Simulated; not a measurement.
# Ag2Pr2S4, a composed functional: a self-consistent calculation at fixed positions

Program: an electronic-structure code (development build), plane waves with its own PAW datasets. The cell is a known structure type with other elements put in, then strained and with its atoms displaced. It was generated, and needn't be a real material.

## Input

Lengths are in Å, energies in eV and positions fractional. Keys for the starting density, mixing and convergence are left out.

```yaml
crystal:
  lattice:
    - [-0.205073, 5.580275, 0.117672]
    - [5.498638, -0.205073, 0.015095]
    - [2.63015, 2.557944, -5.877629]
  atoms:
    - { symbol: Ag, position: [0.016869, 0.03196, 0.962588] }
    - { symbol: Ag, position: [0.778444, 0.262586, 0.462767] }
    - { symbol: Pr, position: [0.521135, 0.528279, 0.941912] }
    - { symbol: Pr, position: [0.275254, 0.788824, 0.446401] }
    - { symbol: S, position: [0.216539, 0.197279, 0.5779] }
    - { symbol: S, position: [0.953668, 0.458829, 0.084442] }
    - { symbol: S, position: [0.764535, 0.743455, 0.487623] }
    - { symbol: S, position: [0.494134, 0.989918, 0.009123] }
kpoints:
  mp_grid: { grid: [4, 4, 3], shift: [0.5, 0.0, 0.5] }
magnetization:
  spin_polarized: false
scf:
  occupations: { method: fermi_dirac, width: 0.0221 }
  lower_state_search: standard
hamiltonian:
  pseudopotentials: { kind: paw }
  xc: { exchange: r2scan, correlation: pbe }
basis:
  ecutwfc: 500
```

## Result

- Free energy: -32733.5657 eV per cell, -4091.6957 eV per atom (its zero depends on the PAW datasets)
- Energy extrapolated to zero smearing: -32733.5636 eV per cell
- Valence electrons: 88
- k-points at the start of the run: 24
- Spin: not polarised

Electrons near each atom are the smooth valence density's integral over a sphere (radii in Å: Ag 1.40, Pr 1.40, S 1.32). The spheres may overlap, only waves up to 11 Å⁻¹ are summed, and the values aren't ionic charges.

| Atom | Electrons |
|---|---|
| Ag 1 | 18.05 |
| Ag 2 | 18.09 |
| Pr 3 | 10.37 |
| Pr 4 | 10.41 |
| S 5 | 5.48 |
| S 6 | 5.49 |
| S 7 | 5.47 |
| S 8 | 5.50 |

Long-wave Fourier components of the smooth valence density, as its integral over the cell times exp(-iG·r), in electrons:

| h k l | d, Å | Re | Im |
|---|---|---|---|
| 0 0 1 | 5.940 | -0.20 | -0.58 |
| 1 0 0 | 5.125 | 9.74 | 7.67 |
| 0 1 0 | 4.997 | 9.29 | -9.57 |
| 0 1 1 | 4.967 | 7.00 | 7.05 |
| 1 0 1 | 4.958 | 7.57 | -8.35 |
| 1 -1 0 | 4.061 | -0.04 | 1.54 |
| 1 1 1 | 3.770 | -0.04 | 0.24 |
| 1 -1 -1 | 3.393 | 26.7 | -12.5 |
| 1 -1 1 | 3.313 | 26.2 | 15.2 |
| 1 0 -1 | 3.294 | 1.33 | -7.00 |
| 1 1 0 | 3.234 | 25.9 | -15.2 |
| 0 1 -1 | 3.223 | 6.01 | 2.40 |
| 0 1 2 | 3.199 | 8.59 | -3.91 |
| 1 0 2 | 3.163 | 3.55 | 7.64 |

This state isn't known to be the ground state.
